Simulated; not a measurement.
# Ho2Al4, r2SCAN: a self-consistent calculation at fixed positions

Program: an electronic-structure code (development build), plane waves with its own PAW datasets. The cell is a known structure type with other elements put in, then strained and with its atoms displaced. It was generated, and needn't be a real material.

## Input

Lengths are in Å, energies in eV and positions fractional. Keys for the starting density, mixing and convergence are left out.

```yaml
crystal:
  lattice:
    - [-0.114107, 4.202436, 4.054577]
    - [3.916053, -0.038965, 3.979435]
    - [3.90735, 4.118592, -0.030262]
  atoms:
    - { symbol: Ho, position: [0.165579, 0.181851, 0.067456], spin: 4.0 }
    - { symbol: Ho, position: [0.887126, 0.833752, 0.847598], spin: 4.0 }
    - { symbol: Al, position: [0.465048, 0.49367, 0.56311], spin: 0.0 }
    - { symbol: Al, position: [0.040808, 0.502152, 0.486855], spin: 0.0 }
    - { symbol: Al, position: [0.494233, 0.527597, 0.947828], spin: 0.0 }
    - { symbol: Al, position: [0.493593, 0.962016, 0.583903], spin: 0.0 }
kpoints:
  mp_grid: { grid: [4, 4, 4], shift: [0.0, 0.5, 0.0] }
magnetization:
  spin_polarized: true
scf:
  occupations: { method: fermi_dirac }
hamiltonian:
  pseudopotentials: { kind: paw }
  xc: r2scan
basis:
  ecutwfc: 500
```

## Result

- Free energy: -24826.3957 eV per cell, -4137.7326 eV per atom (its zero depends on the PAW datasets)
- Energy extrapolated to zero smearing: -24826.3025 eV per cell
- Valence electrons: 54
- k-points at the start of the run: 32
- Spin: collinear
- Total spin moment of the cell: about 8.2 μB

Electrons near each atom are the smooth valence density's integral over a sphere (radii in Å: Ho 1.40, Al 1.40). The spheres may overlap, only waves up to 11 Å⁻¹ are summed, and the values aren't ionic charges. The spin moments are the program's own, from other spheres that don't overlap.

| Atom | Electrons | Spin moment, μB |
|---|---|---|
| Ho 1 | 18.89 | 3.89 |
| Ho 2 | 18.85 | 3.87 |
| Al 3 | 2.22 | -0.01 |
| Al 4 | 2.01 | -0.01 |
| Al 5 | 2.26 | -0.01 |
| Al 6 | 2.16 | 0.00 |

Long-wave Fourier components of the smooth valence density, as the integral over the cell of the density times exp(-iG·r), in electrons:

| h k l | d, Å | Re | Im |
|---|---|---|---|
| 1 0 0 | 4.791 | 18.3 | -4.58 |
| 0 1 0 | 4.672 | 12.3 | -0.14 |
| 0 0 1 | 4.663 | 22.3 | 8.81 |
| 1 1 1 | 4.612 | -26.9 | -1.77 |
| 1 0 1 | 4.178 | 0.08 | -1.17 |
| 1 1 0 | 4.031 | -12.1 | 2.82 |
| 0 1 1 | 3.966 | -6.60 | -1.67 |
| 1 -1 0 | 2.921 | 25.5 | -2.56 |
| 2 1 1 | 2.916 | -24.1 | 2.61 |
| 0 1 -1 | 2.886 | 22.9 | -7.40 |
| 1 0 -1 | 2.865 | 22.9 | -9.95 |
| 1 1 2 | 2.835 | -23.8 | -7.64 |
| 1 2 1 | 2.791 | -20.7 | -0.06 |
| 2 0 1 | 2.534 | -18.3 | 1.39 |

This state isn't known to be the ground state. An open f shell has many self-consistent states, and a run often ends in a higher one.
